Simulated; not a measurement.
# Cd2Ge2Li4S8, r2SCAN: a self-consistent calculation at fixed positions

Program: an electronic-structure code (development build), plane waves with its own PAW datasets. The cell is strained, with displaced atoms. It was generated, and needn't be a real material.

## Input

Lengths are in Å, energies in eV and positions fractional. Keys for the starting density, mixing and convergence are left out.

```yaml
crystal:
  lattice:
    - [7.398005, -0.105581, 0.068558]
    - [-0.093469, 6.664589, 0.023823]
    - [0.056431, 0.02215, 6.27908]
  atoms:
    - { symbol: Cd, position: [0.988556, 0.85013, 0.366572] }
    - { symbol: Cd, position: [0.504891, 0.140768, 0.860953] }
    - { symbol: Ge, position: [0.493603, 0.818882, 0.382102] }
    - { symbol: Ge, position: [0.004573, 0.185188, 0.887951] }
    - { symbol: Li, position: [0.752852, 0.670294, 0.877046] }
    - { symbol: Li, position: [0.748148, 0.321484, 0.386285] }
    - { symbol: Li, position: [0.242533, 0.673071, 0.871702] }
    - { symbol: Li, position: [0.249365, 0.331013, 0.375022] }
    - { symbol: S, position: [0.988588, 0.874615, 0.759281] }
    - { symbol: S, position: [0.496584, 0.133399, 0.273865] }
    - { symbol: S, position: [0.732752, 0.673216, 0.240325] }
    - { symbol: S, position: [0.775645, 0.327007, 0.748557] }
    - { symbol: S, position: [0.264601, 0.661606, 0.257997] }
    - { symbol: S, position: [0.239368, 0.32782, 0.748686] }
    - { symbol: S, position: [0.50169, 0.813757, 0.721426] }
    - { symbol: S, position: [0.995134, 0.192418, 0.228123] }
kpoints:
  mp_grid: { grid: [3, 3, 3], shift: [0.5, 0.0, 0.0] }
magnetization:
  spin_polarized: false
scf:
  occupations: { method: fermi_dirac, width: 0.0559 }
  lower_state_search: "off"
hamiltonian:
  pseudopotentials: { kind: paw }
  xc: r2scan
basis:
  ecutwfc: 500
```

## Result

- Free energy: -33224.1912 eV per cell, -2076.5120 eV per atom (its zero depends on the PAW datasets)
- Energy extrapolated to zero smearing: -33224.1912 eV per cell
- Valence electrons: 128
- k-points at the start of the run: 14
- Spin: not polarised

Electrons near each atom are the smooth valence density's integral over a sphere (radii in Å: Cd 1.40, Ge 1.40, Li 1.40, S 1.32). The spheres may overlap, only waves up to 11 Å⁻¹ are summed, and the values aren't ionic charges.

| Atom | Electrons |
|---|---|
| Cd 1 | 18.93 |
| Cd 2 | 18.92 |
| Ge 3 | 13.58 |
| Ge 4 | 13.62 |
| Li 5 | 3.14 |
| Li 6 | 3.13 |
| Li 7 | 2.97 |
| Li 8 | 3.16 |
| S 9 | 5.48 |
| S 10 | 5.46 |
| S 11 | 5.51 |
| S 12 | 5.54 |
| S 13 | 5.53 |
| S 14 | 5.54 |
| S 15 | 5.60 |
| S 16 | 5.57 |

Long-wave Fourier components of the smooth valence density, as the integral over the cell of the density times exp(-iG·r), in electrons:

| h k l | d, Å | Re | Im |
|---|---|---|---|
| 1 0 0 | 7.395 | 0.25 | 1.44 |
| 0 1 0 | 6.662 | 28.7 | 0.05 |
| 0 0 1 | 6.278 | -1.02 | 0.25 |
| 1 -1 0 | 5.021 | -0.36 | -0.51 |
| 1 1 0 | 4.881 | -1.94 | 3.25 |
| 1 0 1 | 4.830 | -2.01 | -7.65 |
| 1 0 -1 | 4.743 | -2.11 | 7.84 |
| 0 1 1 | 4.586 | 28.6 | -26.5 |
| 0 1 -1 | 4.552 | -28.9 | -28.4 |
| 1 -1 1 | 3.934 | -4.23 | -6.79 |
| 1 -1 -1 | 3.908 | -4.93 | 7.92 |
| 1 1 1 | 3.887 | -4.64 | -7.95 |
| 1 1 -1 | 3.821 | -5.20 | 4.93 |
| 2 0 0 | 3.697 | 42.8 | 2.66 |

This state isn't known to be the ground state.
